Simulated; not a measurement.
# O6KBrAs4, r2SCAN: a self-consistent calculation at fixed positions

Program: an electronic-structure code (development build), plane waves with its own PAW datasets. The cell is disordered. It was generated, and needn't be a real material.

## Input

Lengths are in Å, energies in eV and positions fractional. Keys for the starting density, mixing and convergence are left out.

```yaml
crystal:
  lattice:
    - [7.207963, -0.082876, 0.262456]
    - [1.20955, 5.488564, -0.601965]
    - [-1.004587, -0.700203, 5.725015]
  atoms:
    - { symbol: O, position: [0.908648, 0.352526, 0.940802] }
    - { symbol: O, position: [0.158827, 0.741052, 0.462487] }
    - { symbol: O, position: [0.908701, 0.539534, 0.678023] }
    - { symbol: O, position: [0.724512, 0.177352, 0.392568] }
    - { symbol: O, position: [0.509876, 0.949847, 0.290575] }
    - { symbol: O, position: [0.527334, 0.110684, 0.013603] }
    - { symbol: K, position: [0.500147, 0.56551, 0.78593] }
    - { symbol: Br, position: [0.773315, 0.982131, 0.732843] }
    - { symbol: As, position: [0.83894, 0.727957, 0.257557] }
    - { symbol: As, position: [0.229771, 0.382265, 0.130817] }
    - { symbol: As, position: [0.166551, 0.181334, 0.634941] }
    - { symbol: As, position: [0.129202, 0.913737, 0.105265] }
kpoints:
  mp_grid: { grid: [3, 4, 3], shift: [0.5, 0.5, 0.5] }
magnetization:
  spin_polarized: false
scf:
  occupations: { method: fermi_dirac }
  lower_state_search: "off"
hamiltonian:
  pseudopotentials: { kind: paw }
  xc: r2scan
basis:
  ecutwfc: 500
```

## Result

- Free energy: -27180.5849 eV per cell, -2265.0487 eV per atom (its zero depends on the PAW datasets)
- Energy extrapolated to zero smearing: -27180.4319 eV per cell
- Valence electrons: 112
- k-points at the start of the run: 18
- Spin: not polarised

Electrons near each atom are the smooth valence density's integral over a sphere (radii in Å: O 0.95, K 1.40, Br 1.40, As 1.40). The spheres may overlap, only waves up to 11 Å⁻¹ are summed, and the values aren't ionic charges.

| Atom | Electrons |
|---|---|
| O 1 | 5.34 |
| O 2 | 5.38 |
| O 3 | 5.28 |
| O 4 | 5.24 |
| O 5 | 5.25 |
| O 6 | 5.28 |
| K 7 | 7.80 |
| Br 8 | 5.84 |
| As 9 | 13.35 |
| As 10 | 13.51 |
| As 11 | 13.39 |
| As 12 | 13.51 |

Long-wave Fourier components of the smooth valence density, as its integral over the cell times exp(-iG·r), in electrons:

| h k l | d, Å | Re | Im |
|---|---|---|---|
| 1 0 0 | 7.042 | 18.6 | -9.45 |
| 0 0 1 | 5.636 | 8.09 | -11.9 |
| 0 1 0 | 5.382 | 6.66 | -1.87 |
| 1 1 0 | 4.681 | -14.7 | 3.63 |
| 1 0 -1 | 4.602 | -0.31 | -3.81 |
| 0 1 -1 | 4.455 | -17.1 | 5.00 |
| 1 0 1 | 4.222 | -3.50 | -9.37 |
| 1 1 -1 | 4.187 | -17.2 | -5.15 |
| 1 -1 0 | 3.961 | 9.43 | -5.42 |
| 2 0 0 | 3.521 | -12.3 | -11.6 |
| 0 1 1 | 3.500 | 11.3 | -10.7 |
| 1 -1 1 | 3.450 | -7.26 | 2.61 |
| 2 1 0 | 3.209 | -8.88 | -11.3 |
| 1 1 1 | 3.208 | 18.2 | 9.03 |

This state isn't known to be the ground state.
